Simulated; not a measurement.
# MgCl3, PBE: a self-consistent calculation at fixed positions

Program: an electronic-structure code (development build), plane waves with its own PAW datasets. The cell is a known structure type with other elements put in, at an estimated volume. It was generated, and needn't be a real material.

## Input

Lengths are in Å, energies in eV and positions fractional. Keys for the starting density, mixing and convergence are left out.

```yaml
crystal:
  lattice:
    - [5.206948, 0.0, 0.0]
    - [0.0, 5.206948, 0.0]
    - [0.0, 0.0, 5.206948]
  atoms:
    - { symbol: Mg, position: [0.0, 0.0, 0.0] }
    - { symbol: Cl, position: [0.5, 0.0, 0.0] }
    - { symbol: Cl, position: [0.0, 0.5, 0.0] }
    - { symbol: Cl, position: [0.0, 0.0, 0.5] }
kpoints:
  mp_grid: { grid: [4, 4, 4], shift: [0.0, 0.0, 0.0] }
magnetization:
  spin_polarized: false
scf:
  occupations: { method: fermi_dirac }
  lower_state_search: "off"
hamiltonian:
  pseudopotentials: { kind: paw }
  xc: pbe
basis:
  ecutwfc: 420
```

## Result

- Free energy: -5166.5378 eV per cell, -1291.6345 eV per atom (its zero depends on the PAW datasets)
- Energy extrapolated to zero smearing: -5166.4386 eV per cell
- Valence electrons: 31
- k-points at the start of the run: 10
- Spin: not polarised

Electrons near each atom are the smooth valence density's integral over a sphere (radii in Å: Mg 1.40, Cl 1.28). The spheres may overlap, only waves up to 11 Å⁻¹ are summed, and the values aren't ionic charges.

| Atom | Electrons |
|---|---|
| Mg 1 | 8.74 |
| Cl 2 | 6.09 |
| Cl 3 | 6.09 |
| Cl 4 | 6.09 |

Long-wave Fourier components of the smooth valence density, as its integral over the cell times exp(-iG·r), in electrons:

| h k l | d, Å | Re | Im |
|---|---|---|---|
| 0 0 1 | 5.207 | 13.9 | 0.00 |
| 0 1 0 | 5.207 | 13.9 | 0.00 |
| 1 0 0 | 5.207 | 13.9 | 0.00 |
| 0 1 1 | 3.682 | 3.12 | 0.00 |
| 0 1 -1 | 3.682 | 3.12 | 0.00 |
| 1 0 1 | 3.682 | 3.12 | 0.00 |
| 1 0 -1 | 3.682 | 3.12 | 0.00 |
| 1 1 0 | 3.682 | 3.12 | 0.00 |
| 1 -1 0 | 3.682 | 3.12 | 0.00 |
| 1 1 1 | 3.006 | -3.43 | 0.00 |
| 1 1 -1 | 3.006 | -3.43 | 0.00 |
| 1 -1 1 | 3.006 | -3.43 | 0.00 |
| 1 -1 -1 | 3.006 | -3.43 | 0.00 |
| 0 0 2 | 2.603 | 14.9 | 0.00 |

This state isn't known to be the ground state.
